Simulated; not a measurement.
# Cu2Ga2Br8, PBE: a self-consistent calculation at fixed positions

Program: an electronic-structure code (development build), plane waves with its own PAW datasets. The cell is a slab in vacuum. It was generated, and needn't be a real material.

## Input

Lengths are in Å, energies in eV and positions fractional. Keys for the starting density, mixing and convergence are left out.

```yaml
crystal:
  lattice:
    - [5.658693, 0.0, 0.0]
    - [-0.366936, 10.414295, 0.0]
    - [0.0, 0.0, 14.941994]
  atoms:
    - { symbol: Cu, position: [0.009768, 0.50326, 0.046245] }
    - { symbol: Cu, position: [0.008524, 0.996506, 0.045866] }
    - { symbol: Ga, position: [0.511515, 0.243249, 0.038251] }
    - { symbol: Ga, position: [0.000749, 0.730017, 0.23683] }
    - { symbol: Br, position: [0.272273, 0.379649, 0.132395] }
    - { symbol: Br, position: [0.780227, 0.629445, 0.148457] }
    - { symbol: Br, position: [0.745956, 0.357416, 0.335872] }
    - { symbol: Br, position: [0.259111, 0.603949, 0.3278] }
    - { symbol: Br, position: [0.742474, 0.119619, 0.140716] }
    - { symbol: Br, position: [0.21032, 0.868254, 0.151437] }
    - { symbol: Br, position: [0.284428, 0.117411, 0.334235] }
    - { symbol: Br, position: [0.788867, 0.854903, 0.319701] }
kpoints:
  mp_grid: { grid: [3, 2, 1], shift: [0.5, 0.5, 0.0] }
magnetization:
  spin_polarized: false
scf:
  occupations: { method: fermi_dirac }
  lower_state_search: "off"
hamiltonian:
  pseudopotentials: { kind: paw }
  xc: pbe
basis:
  ecutwfc: 420
```

## Result

- Free energy: -43081.3055 eV per cell, -3590.1088 eV per atom (its zero depends on the PAW datasets)
- Energy extrapolated to zero smearing: -43081.1298 eV per cell
- Valence electrons: 120
- k-points at the start of the run: 3
- Spin: not polarised

Electrons near each atom are the smooth valence density's integral over a sphere (radii in Å: Cu 1.40, Ga 1.40, Br 1.40). The spheres may overlap, only waves up to 11 Å⁻¹ are summed, and the values aren't ionic charges.

| Atom | Electrons |
|---|---|
| Cu 1 | 18.19 |
| Cu 2 | 18.15 |
| Ga 3 | 11.81 |
| Ga 4 | 12.81 |
| Br 5 | 6.08 |
| Br 6 | 6.34 |
| Br 7 | 5.78 |
| Br 8 | 5.99 |
| Br 9 | 6.06 |
| Br 10 | 6.21 |
| Br 11 | 5.78 |
| Br 12 | 6.15 |

Long-wave Fourier components of the smooth valence density, as its integral over the cell times exp(-iG·r), in electrons:

| h k l | d, Å | Re | Im |
|---|---|---|---|
| 0 0 1 | 14.942 | 52.8 | -71.4 |
| 0 1 0 | 10.414 | -1.48 | 0.80 |
| 0 1 1 | 8.544 | 10.8 | -8.04 |
| 0 1 -1 | 8.544 | -9.76 | -11.1 |
| 0 0 2 | 7.471 | 10.3 | -30.4 |
| 0 1 2 | 6.071 | -0.55 | -23.5 |
| 0 1 -2 | 6.071 | 3.09 | -22.9 |
| 1 0 0 | 5.655 | 35.6 | -1.17 |
| 1 0 1 | 5.289 | 23.5 | -20.3 |
| 1 0 -1 | 5.289 | 23.9 | 18.3 |
| 0 2 0 | 5.207 | 11.4 | -3.70 |
| 1 -1 0 | 5.045 | -1.79 | -25.5 |
| 0 0 3 | 4.981 | 29.4 | -29.8 |
| 0 2 1 | 4.917 | 18.0 | 3.36 |

This state isn't known to be the ground state.
